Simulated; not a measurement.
# Sb2Na2Ni2S, r2SCAN +U: a self-consistent calculation at fixed positions

Program: an electronic-structure code (development build), plane waves with its own PAW datasets. The cell is a known structure type with other elements put in, at an estimated volume. It was generated, and needn't be a real material.

## Input

Lengths are in Å, energies in eV and positions fractional. Keys for the starting density, mixing and convergence are left out.

```yaml
crystal:
  lattice:
    - [0.0, 4.22721959, 0.0]
    - [4.22721959, 0.0, 0.0]
    - [2.1136103, 2.1136103, -8.42773008]
  atoms:
    - { symbol: Sb, position: [0.12149, 0.12149, 0.75702] }
    - { symbol: Sb, position: [0.87851, 0.87851, 0.24298] }
    - { symbol: Na, position: [0.3188, 0.3188, 0.3624] }
    - { symbol: Na, position: [0.6812, 0.6812, 0.6376] }
    - { symbol: Ni, position: [0.5, 0.0, 0.0], spin: 2.0 }
    - { symbol: Ni, position: [0.0, 0.5, 0.0], spin: -2.0 }
    - { symbol: S, position: [0.5, 0.5, 0.0] }
kpoints:
  mp_grid: { grid: [5, 5, 2], shift: [0.5, 0.5, 0.5] }
magnetization:
  spin_polarized: true
scf:
  occupations: { method: cold, width: 0.0226 }
hamiltonian:
  pseudopotentials: { kind: paw }
  xc: r2scan
  hubbard:
    projectors: all-electron-ortho-atomic
    sites: [{ species: Ni, l: d, u_eff: 6.03 }]
basis:
  ecutwfc: 500
```

## Result

- Free energy: -28568.4619 eV per cell, -4081.2088 eV per atom (its zero depends on the PAW datasets)
- Energy extrapolated to zero smearing: -28568.4620 eV per cell
- Valence electrons: 90
- k-points at the start of the run: 25
- Spin: collinear
- Total spin moment of the cell: about -0.4 μB

Electrons near each atom are the smooth valence density's integral over a sphere (radii in Å: Sb 1.40, Na 1.40, Ni 1.38, S 1.32). The spheres may overlap, only waves up to 11 Å⁻¹ are summed, and the values aren't ionic charges. The spin moments are the program's own, from other spheres that don't overlap.

| Atom | Electrons | Spin moment, μB |
|---|---|---|
| Sb 1 | 12.99 | -0.07 |
| Sb 2 | 12.99 | -0.07 |
| Na 3 | 8.30 | -0.01 |
| Na 4 | 8.30 | -0.01 |
| Ni 5 | 17.84 | 0.86 |
| Ni 6 | 17.84 | -0.90 |
| S 7 | 5.95 | -0.05 |

Long-wave Fourier components of the smooth valence density, as its integral over the cell times exp(-iG·r), in electrons:

| h k l | d, Å | Re | Im |
|---|---|---|---|
| 0 0 1 | 8.428 | 30.2 | 0.00 |
| 0 0 2 | 4.214 | 10.1 | 0.00 |
| 0 1 0 | 4.100 | 5.78 | 0.00 |
| 0 1 1 | 4.100 | 5.78 | 0.00 |
| 1 0 0 | 4.100 | 5.77 | 0.00 |
| 1 0 1 | 4.100 | 5.78 | 0.00 |
| 0 1 -1 | 3.378 | -2.62 | 0.00 |
| 1 0 -1 | 3.378 | -2.62 | 0.00 |
| 0 1 2 | 3.378 | -2.61 | 0.00 |
| 1 0 2 | 3.378 | -2.62 | 0.00 |
| 1 1 1 | 2.989 | 6.31 | 0.00 |
| 1 -1 0 | 2.989 | 6.31 | 0.00 |
| 1 1 0 | 2.817 | -31.7 | 0.00 |
| 1 1 2 | 2.817 | -31.7 | 0.00 |

This state isn't known to be the ground state.
